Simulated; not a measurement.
# S4Fe2Li2, r2SCAN +U: a self-consistent calculation at fixed positions

Program: an electronic-structure code (development build), plane waves with its own PAW datasets. The cell is a known structure type with other elements put in, at an estimated volume. It was generated, and needn't be a real material.

## Input

Lengths are in Å, energies in eV and positions fractional. Keys for the starting density, mixing and convergence are left out.

```yaml
crystal:
  lattice:
    - [1.56149096, 2.7045806, 0.0]
    - [-1.56149096, 2.7045806, 0.0]
    - [0.0, 0.0, 13.47168929]
  atoms:
    - { symbol: S, position: [0.3333, 0.3334, 0.142] }
    - { symbol: S, position: [0.6666, 0.6667, 0.642] }
    - { symbol: S, position: [0.3333, 0.3334, 0.358] }
    - { symbol: S, position: [0.6667, 0.6667, 0.858] }
    - { symbol: Fe, position: [0.0, 0.0, 0.25], spin: 4.0 }
    - { symbol: Fe, position: [0.0, 0.0, 0.75], spin: -4.0 }
    - { symbol: Li, position: [0.0, 0.0, 0.0] }
    - { symbol: Li, position: [0.0, 0.0, 0.5] }
kpoints:
  mp_grid: { grid: [7, 7, 2], shift: [0.0, 0.0, 0.0] }
magnetization:
  spin_polarized: true
scf:
  occupations: { method: gaussian, width: 0.0232 }
hamiltonian:
  pseudopotentials: { kind: paw }
  xc: r2scan
  hubbard:
    projectors: all-electron-ortho-atomic
    sites: [{ species: Fe, l: d, u: 6.72, j: 0.52 }]
basis:
  ecutwfc: 500
```

## Result

- Free energy: -13004.5775 eV per cell, -1625.5722 eV per atom (its zero depends on the PAW datasets)
- Energy extrapolated to zero smearing: -13004.5763 eV per cell
- Valence electrons: 62
- k-points at the start of the run: 50 (the crystal's symmetry wasn't imposed)
- Spin: collinear
- Total spin moment of the cell: about 0.0 μB

Electrons near each atom are the smooth valence density's integral over a sphere (radii in Å: S 1.32, Fe 1.40, Li 1.40). The spheres may overlap, only waves up to 11 Å⁻¹ are summed, and the values aren't ionic charges. The spin moments are the program's own, from other spheres that don't overlap.

| Atom | Electrons | Spin moment, μB |
|---|---|---|
| S 1 | 5.56 | -0.11 |
| S 2 | 5.56 | 0.11 |
| S 3 | 5.56 | -0.11 |
| S 4 | 5.56 | 0.11 |
| Fe 5 | 15.93 | 3.31 |
| Fe 6 | 15.93 | -3.31 |
| Li 7 | 2.71 | 0.00 |
| Li 8 | 2.71 | 0.00 |

Long-wave Fourier components of the smooth valence density, as the integral over the cell of the density times exp(-iG·r), in electrons:

| h k l | d, Å | Re | Im |
|---|---|---|---|
| 0 0 2 | 6.736 | -28.6 | 0.00 |
| 0 0 4 | 3.368 | 16.4 | 0.00 |
| 1 0 0 | 2.705 | 20.4 | 0.00 |
| 0 1 0 | 2.705 | 20.4 | -0.03 |
| 1 1 0 | 2.705 | 20.4 | -0.03 |
| 1 0 1 | 2.652 | -5.66 | 0.00 |
| 1 0 -1 | 2.652 | 5.66 | 0.00 |
| 0 1 1 | 2.652 | -5.69 | 0.02 |
| 0 1 -1 | 2.652 | 5.69 | -0.02 |
| 1 1 1 | 2.652 | 5.69 | -0.02 |
| 1 1 -1 | 2.652 | -5.70 | 0.02 |
| 1 0 2 | 2.510 | -16.2 | 0.00 |
| 1 0 -2 | 2.510 | -16.2 | 0.00 |
| 0 1 2 | 2.510 | -16.2 | 0.04 |

This state isn't known to be the ground state.
